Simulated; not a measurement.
# CuH3Dy, PBE: a self-consistent calculation at fixed positions

Program: an electronic-structure code (development build), plane waves with its own PAW datasets. The cell is a known structure type with other elements put in, at an estimated volume. It was generated, and needn't be a real material.

## Input

Lengths are in Å, energies in eV and positions fractional. Keys for the starting density, mixing and convergence are left out.

```yaml
crystal:
  lattice:
    - [3.68219927, 0.0, 0.0]
    - [0.0, 3.68219927, 0.0]
    - [0.0, 0.0, 3.68219927]
  atoms:
    - { symbol: Cu, position: [0.0, 0.0, 0.0] }
    - { symbol: H, position: [0.5, 0.0, 0.0] }
    - { symbol: H, position: [0.0, 0.5, 0.0] }
    - { symbol: H, position: [0.0, 0.0, 0.5] }
    - { symbol: Dy, position: [0.5, 0.5, 0.5] }
kpoints:
  mp_grid: { grid: [5, 5, 5], shift: [0.0, 0.0, 0.0] }
magnetization:
  spin_polarized: true
scf:
  occupations: { method: fermi_dirac, width: 0.0276 }
hamiltonian:
  pseudopotentials: { kind: paw }
  xc: pbe
basis:
  ecutwfc: 420
```

## Result

- Free energy: -17279.5950 eV per cell, -3455.9190 eV per atom (its zero depends on the PAW datasets)
- Energy extrapolated to zero smearing: -17279.5872 eV per cell
- Valence electrons: 42
- k-points at the start of the run: 63 (the crystal's symmetry wasn't imposed)
- Spin: collinear
- Total spin moment of the cell: about 4.3 μB

Electrons near each atom are the smooth valence density's integral over a sphere (radii in Å: Cu 1.40, H 0.66, Dy 1.40). The spheres may overlap, only waves up to 11 Å⁻¹ are summed, and the values aren't ionic charges. The spin moments are the program's own, from other spheres that don't overlap.

| Atom | Electrons | Spin moment, μB |
|---|---|---|
| Cu 1 | 18.82 | -0.01 |
| H 2 | 0.64 | -0.01 |
| H 3 | 0.64 | -0.01 |
| H 4 | 0.64 | -0.01 |
| Dy 5 | 17.81 | 4.33 |

Long-wave Fourier components of the smooth valence density, as its integral over the cell times exp(-iG·r), in electrons:

| h k l | d, Å | Re | Im |
|---|---|---|---|
| 0 0 1 | 3.682 | 2.21 | 0.00 |
| 0 1 0 | 3.682 | 2.21 | 0.00 |
| 1 0 0 | 3.682 | 2.21 | 0.00 |
| 0 1 1 | 2.604 | 24.3 | 0.00 |
| 0 1 -1 | 2.604 | 24.3 | 0.00 |
| 1 0 1 | 2.604 | 24.3 | 0.00 |
| 1 0 -1 | 2.604 | 24.3 | 0.00 |
| 1 1 0 | 2.604 | 24.3 | 0.00 |
| 1 -1 0 | 2.604 | 24.3 | 0.00 |
| 1 1 1 | 2.126 | 1.08 | 0.00 |
| 1 1 -1 | 2.126 | 1.08 | 0.00 |
| 1 -1 1 | 2.126 | 1.08 | 0.00 |
| 1 -1 -1 | 2.126 | 1.08 | 0.00 |
| 0 0 2 | 1.841 | 19.5 | 0.00 |

This state isn't known to be the ground state. An open f shell has many self-consistent states, and a run often ends in a higher one.
